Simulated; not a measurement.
# Ge3Yb3Ag3, PBE: a self-consistent calculation at fixed positions

Program: an electronic-structure code (development build), plane waves with its own PAW datasets. The cell is a crystal's, with a point defect. It was generated, and needn't be a real material.

## Input

Lengths are in Å, energies in eV and positions fractional. Keys for the starting density, mixing and convergence are left out.

```yaml
crystal:
  lattice:
    - [7.016811, -0.001851, 0.0256]
    - [-3.510008, 6.144852, -0.01706]
    - [0.015024, -0.002887, 4.121697]
  atoms:
    - { symbol: Ge, position: [0.008228, 0.015246, 0.994266] }
    - { symbol: Yb, position: [0.585914, 0.007463, 0.999965] }
    - { symbol: Yb, position: [0.430324, 0.426104, 0.016971] }
    - { symbol: Yb, position: [0.999263, 0.578701, 0.016995] }
    - { symbol: Ag, position: [0.336769, 0.650717, 0.461543] }
    - { symbol: Ge, position: [0.652744, 0.316126, 0.510807] }
    - { symbol: Ag, position: [0.266028, 0.013383, 0.480164] }
    - { symbol: Ag, position: [0.747684, 0.759047, 0.500588] }
    - { symbol: Ge, position: [0.006241, 0.235126, 0.486473] }
kpoints:
  mp_grid: { grid: [3, 3, 5], shift: [0.5, 0.5, 0.0] }
magnetization:
  spin_polarized: false
scf:
  occupations: { method: fermi_dirac }
  lower_state_search: "off"
hamiltonian:
  pseudopotentials: { kind: paw }
  xc: pbe
basis:
  ecutwfc: 420
```

## Result

- Free energy: -77044.4828 eV per cell, -8560.4981 eV per atom (its zero depends on the PAW datasets)
- Energy extrapolated to zero smearing: -77044.2925 eV per cell
- Valence electrons: 171
- k-points at the start of the run: 23
- Spin: not polarised

Electrons near each atom are the smooth valence density's integral over a sphere (radii in Å: Ge 1.40, Yb 1.40, Ag 1.40). The spheres may overlap, only waves up to 11 Å⁻¹ are summed, and the values aren't ionic charges.

| Atom | Electrons |
|---|---|
| Ge 1 | 13.10 |
| Yb 2 | 22.11 |
| Yb 3 | 22.14 |
| Yb 4 | 22.09 |
| Ag 5 | 18.34 |
| Ge 6 | 13.16 |
| Ag 7 | 18.23 |
| Ag 8 | 18.19 |
| Ge 9 | 13.01 |

Long-wave Fourier components of the smooth valence density, as its integral over the cell times exp(-iG·r), in electrons:

| h k l | d, Å | Re | Im |
|---|---|---|---|
| 0 1 0 | 6.144 | -0.05 | 3.76 |
| 1 -1 0 | 6.095 | 1.45 | 1.39 |
| 1 0 0 | 6.092 | -9.37 | -3.24 |
| 0 0 1 | 4.122 | 1.25 | -9.35 |
| 1 -2 0 | 3.538 | 4.95 | 2.71 |
| 1 1 0 | 3.537 | -0.81 | 10.3 |
| 2 -1 0 | 3.508 | -1.24 | -6.61 |
| 1 -1 1 | 3.425 | -5.42 | -0.01 |
| 0 1 -1 | 3.425 | -8.84 | -8.64 |
| 1 0 1 | 3.423 | -4.95 | 5.12 |
| 0 1 1 | 3.421 | -4.13 | -1.46 |
| 1 0 -1 | 3.405 | 6.99 | 3.52 |
| 1 -1 -1 | 3.403 | -9.07 | -2.09 |
| 0 2 0 | 3.072 | 24.8 | -11.4 |

This state isn't known to be the ground state.
